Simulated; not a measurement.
# CdPtC6N6, a composed functional: a self-consistent calculation at fixed positions

Program: an electronic-structure code (development build), plane waves with its own PAW datasets. The cell is strained, with displaced atoms. It was generated, and needn't be a real material.

## Input

Lengths are in Å, energies in eV and positions fractional. Keys for the starting density, mixing and convergence are left out.

```yaml
crystal:
  lattice:
    - [0.01364676, 5.44498791, 5.43569987]
    - [5.6956105, -0.10052235, 5.54986899]
    - [5.62970944, 5.49325597, -0.0346213]
  atoms:
    - { symbol: Cd, position: [0.49609979, 0.49247547, 0.52025422] }
    - { symbol: Pt, position: [0.99581475, 0.00364707, 0.99539263] }
    - { symbol: C, position: [0.18183145, 0.1972174, 0.81366735] }
    - { symbol: C, position: [0.82020688, 0.81799757, 0.18757002] }
    - { symbol: C, position: [0.82021078, 0.19386106, 0.19640262] }
    - { symbol: C, position: [0.17799882, 0.81604188, 0.81959195] }
    - { symbol: C, position: [0.1886581, 0.81401214, 0.1815501] }
    - { symbol: C, position: [0.8088364, 0.18090182, 0.82128496] }
    - { symbol: "N", position: [0.2850861, 0.28604769, 0.71814374] }
    - { symbol: "N", position: [0.7092648, 0.71517477, 0.27450711] }
    - { symbol: "N", position: [0.72038463, 0.28451464, 0.27999759] }
    - { symbol: "N", position: [0.29097306, 0.71655199, 0.71122707] }
    - { symbol: "N", position: [0.27298742, 0.71644006, 0.29295363] }
    - { symbol: "N", position: [0.7148622, 0.28080139, 0.71467282] }
kpoints:
  mp_grid: { grid: [3, 3, 3], shift: [0.5, 0.5, 0.0] }
magnetization:
  spin_polarized: false
scf:
  occupations: { method: fermi_dirac }
  lower_state_search: "off"
hamiltonian:
  pseudopotentials: { kind: paw }
  xc: { exchange: { pbe: 0.74, b88: 0.26 }, correlation: pbe }
basis:
  ecutwfc: 420
```

## Result

- Free energy: -24596.2791 eV per cell, -1756.8771 eV per atom (its zero depends on the PAW datasets)
- Energy extrapolated to zero smearing: -24596.2791 eV per cell
- Valence electrons: 92
- k-points at the start of the run: 14
- Spin: not polarised

Electrons near each atom are the smooth valence density's integral over a sphere (radii in Å: Cd 1.40, Pt 1.40, C 1.06, N 1.02). The spheres may overlap, only waves up to 11 Å⁻¹ are summed, and the values aren't ionic charges.

| Atom | Electrons |
|---|---|
| Cd 1 | 18.54 |
| Pt 2 | 17.51 |
| C 3 | 5.05 |
| C 4 | 4.58 |
| C 5 | 5.29 |
| C 6 | 4.55 |
| C 7 | 4.92 |
| C 8 | 4.90 |
| N 9 | 5.59 |
| N 10 | 5.22 |
| N 11 | 5.76 |
| N 12 | 5.25 |
| N 13 | 5.48 |
| N 14 | 5.45 |

Long-wave Fourier components of the smooth valence density, as its integral over the cell times exp(-iG·r), in electrons:

| h k l | d, Å | Re | Im |
|---|---|---|---|
| 0 1 0 | 6.529 | 0.00 | -1.39 |
| 0 0 1 | 6.429 | 0.35 | 2.45 |
| 1 1 1 | 6.372 | -1.03 | 1.02 |
| 1 0 0 | 6.351 | 0.39 | -0.01 |
| 0 1 1 | 5.655 | 51.0 | -1.36 |
| 1 0 1 | 5.518 | 50.8 | -1.10 |
| 1 1 0 | 5.508 | 51.0 | 1.47 |
| 1 2 1 | 3.974 | 19.8 | 1.16 |
| 1 -1 0 | 3.967 | 19.8 | 0.61 |
| 0 1 -1 | 3.952 | 19.7 | 1.91 |
| 1 1 2 | 3.932 | 19.4 | -1.48 |
| 1 0 -1 | 3.918 | 19.8 | 3.20 |
| 2 1 1 | 3.847 | 19.9 | -1.16 |
| 0 2 1 | 3.425 | -2.06 | 0.72 |

This state isn't known to be the ground state.
